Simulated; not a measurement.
# Pr2Si4, r2SCAN: a self-consistent calculation at fixed positions

Program: an electronic-structure code (development build), plane waves with its own PAW datasets. The cell is a known structure type with other elements put in, at an estimated volume. It was generated, and needn't be a real material.

## Input

Lengths are in Å, energies in eV and positions fractional. Keys for the starting density, mixing and convergence are left out.

```yaml
crystal:
  lattice:
    - [4.012091, 0.0, 0.0]
    - [2.006046, -7.888743, 0.0]
    - [0.0, 0.0, -3.974656]
  atoms:
    - { symbol: Pr, position: [0.106, 0.788, 0.75] }
    - { symbol: Pr, position: [0.894, 0.212, 0.25] }
    - { symbol: Si, position: [0.75, 0.5, 0.75] }
    - { symbol: Si, position: [0.25, 0.5, 0.25] }
    - { symbol: Si, position: [0.441, 0.118, 0.75] }
    - { symbol: Si, position: [0.559, 0.882, 0.25] }
kpoints:
  mp_grid: { grid: [5, 3, 5], shift: [0.0, 0.5, 0.5] }
magnetization:
  spin_polarized: false
scf:
  occupations: { method: fermi_dirac, width: 0.1044 }
  lower_state_search: standard
hamiltonian:
  pseudopotentials: { kind: paw }
  xc: r2scan
basis:
  ecutwfc: 500
```

## Result

- Free energy: -16453.4404 eV per cell, -2742.2401 eV per atom (its zero depends on the PAW datasets)
- Energy extrapolated to zero smearing: -16453.1688 eV per cell
- Valence electrons: 42
- k-points at the start of the run: 24
- Spin: not polarised

Electrons near each atom are the smooth valence density's integral over a sphere (radii in Å: Pr 1.40, Si 1.40). The spheres may overlap, only waves up to 11 Å⁻¹ are summed, and the values aren't ionic charges.

| Atom | Electrons |
|---|---|
| Pr 1 | 10.49 |
| Pr 2 | 10.49 |
| Si 3 | 3.13 |
| Si 4 | 3.13 |
| Si 5 | 3.27 |
| Si 6 | 3.27 |

Long-wave Fourier components of the smooth valence density, as its integral over the cell times exp(-iG·r), in electrons:

| h k l | d, Å | Re | Im |
|---|---|---|---|
| 0 1 0 | 7.889 | 3.57 | 0.00 |
| 0 2 0 | 3.944 | -9.62 | 0.00 |
| 1 0 0 | 3.888 | 8.41 | 0.00 |
| 1 1 0 | 3.888 | 8.41 | 0.00 |
| 0 1 1 | 3.550 | -11.1 | 0.00 |
| 0 1 -1 | 3.550 | 11.1 | 0.00 |
| 1 2 0 | 3.190 | -6.09 | 0.00 |
| 1 -1 0 | 3.190 | -6.09 | 0.00 |
| 0 2 1 | 2.800 | -2.75 | 0.00 |
| 0 2 -1 | 2.800 | 2.75 | 0.00 |
| 1 0 1 | 2.780 | 4.95 | 0.00 |
| 1 0 -1 | 2.780 | -4.95 | 0.00 |
| 1 1 1 | 2.780 | -4.95 | 0.00 |
| 1 1 -1 | 2.780 | 4.95 | 0.00 |

This state isn't known to be the ground state.
